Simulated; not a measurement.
# SeCr2, HSE06: a self-consistent calculation at fixed positions

Program: an electronic-structure code (development build), plane waves with its own PAW datasets. The cell is a crystal's, with a point defect. It was generated, and needn't be a real material.

## Input

Lengths are in Å, energies in eV and positions fractional. Keys for the starting density, mixing and convergence are left out.

```yaml
crystal:
  lattice:
    - [1.919054, 3.23112, 0.005626]
    - [-1.904046, 3.222455, -0.0015]
    - [0.011582, 0.003872, 6.116588]
  atoms:
    - { symbol: Se, position: [0.664317, 0.74204, 0.760225] }
    - { symbol: Cr, position: [0.972969, 0.061527, 0.014412], spin: 3.0 }
    - { symbol: Cr, position: [0.997746, 0.995263, 0.51315], spin: 3.0 }
kpoints:
  mp_grid: { grid: [3, 3, 2], shift: [0, 0, 0] }
magnetization:
  spin_polarized: true
scf:
  occupations: { method: fermi_dirac }
  lower_state_search: full
hamiltonian:
  pseudopotentials: { kind: paw }
  xc: hse06
basis:
  ecutwfc: 420
```

## Result

The hybrid ran on the mesh above. Its free energy and density were then corrected to a 6×6×3 mesh, by adding the change that a PBE run showed between the two meshes.

- Free energy: -12223.4546 eV per cell, -4074.4849 eV per atom (its zero depends on the PAW datasets)
- Valence electrons: 44
- k-points at the start of the run: 10
- Spin: collinear
- Total spin moment of the cell: about -0.2 μB

Electrons near each atom are the smooth valence density's integral over a sphere (radii in Å: Se 1.40, Cr 1.40). The spheres may overlap, only waves up to 11 Å⁻¹ are summed, and the values aren't ionic charges. The spin moments are the program's own, from other spheres that don't overlap.

| Atom | Electrons | Spin moment, μB |
|---|---|---|
| Se 1 | 15.24 | -0.04 |
| Cr 2 | 12.90 | -3.91 |
| Cr 3 | 12.90 | 3.65 |

Long-wave Fourier components of the smooth valence density, as its integral over the cell times exp(-iG·r), in electrons:

| h k l | d, Å | Re | Im |
|---|---|---|---|
| 0 0 1 | 6.117 | 0.94 | 14.3 |
| 1 0 0 | 3.296 | 13.8 | 11.8 |
| 0 1 0 | 3.283 | 18.6 | 8.08 |
| 1 1 0 | 3.227 | 9.91 | -7.95 |
| 0 0 2 | 3.058 | 7.68 | -1.90 |
| 1 0 1 | 2.906 | -9.46 | -3.46 |
| 1 0 -1 | 2.897 | 8.55 | 7.47 |
| 0 1 -1 | 2.896 | 10.2 | -2.59 |
| 0 1 1 | 2.889 | -11.5 | -3.59 |
| 1 1 1 | 2.856 | 4.93 | -11.5 |
| 1 1 -1 | 2.853 | -6.37 | 6.02 |
| 1 0 2 | 2.246 | 18.6 | -9.18 |
| 0 1 -2 | 2.240 | 16.4 | -8.53 |
| 1 0 -2 | 2.237 | 19.9 | -2.80 |

This state isn't known to be the ground state.
